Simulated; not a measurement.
# Sn4S4Sb4, r2SCAN: a self-consistent calculation at fixed positions

Program: an electronic-structure code (development build), plane waves with its own PAW datasets. The cell is a known structure type with other elements put in, at an estimated volume. It was generated, and needn't be a real material.

## Input

Lengths are in Å, energies in eV and positions fractional. Keys for the starting density, mixing and convergence are left out.

```yaml
crystal:
  lattice:
    - [8.085973, 0.0, 0.0]
    - [0.0, 9.590846, 0.0]
    - [0.0, 0.0, 3.889731]
  atoms:
    - { symbol: Sn, position: [0.5132, 0.8232, 0.25] }
    - { symbol: Sn, position: [0.4868, 0.1768, 0.75] }
    - { symbol: Sn, position: [0.0132, 0.6768, 0.25] }
    - { symbol: Sn, position: [0.9868, 0.3232, 0.75] }
    - { symbol: S, position: [0.837, 0.0482, 0.25] }
    - { symbol: S, position: [0.163, 0.9518, 0.75] }
    - { symbol: S, position: [0.337, 0.4518, 0.25] }
    - { symbol: S, position: [0.663, 0.5482, 0.75] }
    - { symbol: Sb, position: [0.1231, 0.1321, 0.25] }
    - { symbol: Sb, position: [0.8769, 0.8679, 0.75] }
    - { symbol: Sb, position: [0.6231, 0.3679, 0.25] }
    - { symbol: Sb, position: [0.3769, 0.6321, 0.75] }
kpoints:
  mp_grid: { grid: [3, 2, 5], shift: [0.5, 0.0, 0.0] }
magnetization:
  spin_polarized: false
scf:
  occupations: { method: fermi_dirac, width: 0.0189 }
  lower_state_search: "off"
hamiltonian:
  pseudopotentials: { kind: paw }
  xc: r2scan
basis:
  ecutwfc: 500
```

## Result

- Free energy: -53770.4366 eV per cell, -4480.8697 eV per atom (its zero depends on the PAW datasets)
- Energy extrapolated to zero smearing: -53770.4332 eV per cell
- Valence electrons: 140
- k-points at the start of the run: 12
- Spin: not polarised

Electrons near each atom are the smooth valence density's integral over a sphere (radii in Å: Sn 1.40, S 1.32, Sb 1.40). The spheres may overlap, only waves up to 11 Å⁻¹ are summed, and the values aren't ionic charges.

| Atom | Electrons |
|---|---|
| Sn 1 | 12.11 |
| Sn 2 | 12.11 |
| Sn 3 | 12.11 |
| Sn 4 | 12.11 |
| S 5 | 5.38 |
| S 6 | 5.38 |
| S 7 | 5.38 |
| S 8 | 5.38 |
| Sb 9 | 13.15 |
| Sb 10 | 13.15 |
| Sb 11 | 13.15 |
| Sb 12 | 13.15 |

Long-wave Fourier components of the smooth valence density, as its integral over the cell times exp(-iG·r), in electrons:

| h k l | d, Å | Re | Im |
|---|---|---|---|
| 1 1 0 | 6.182 | 13.4 | 0.00 |
| 1 -1 0 | 6.182 | 13.4 | 0.00 |
| 0 2 0 | 4.795 | -16.5 | 0.00 |
| 1 2 0 | 4.125 | -25.7 | 0.00 |
| 1 -2 0 | 4.125 | 25.7 | 0.00 |
| 2 0 0 | 4.043 | 33.7 | 0.00 |
| 2 1 0 | 3.725 | -21.2 | 0.00 |
| 2 -1 0 | 3.725 | 21.2 | 0.00 |
| 0 1 1 | 3.605 | -0.62 | 0.00 |
| 0 1 -1 | 3.605 | 0.62 | 0.00 |
| 1 1 1 | 3.292 | -6.63 | 0.00 |
| 1 1 -1 | 3.292 | 6.63 | 0.00 |
| 1 -1 1 | 3.292 | -6.63 | 0.00 |
| 1 -1 -1 | 3.292 | 6.63 | 0.00 |

This state isn't known to be the ground state.
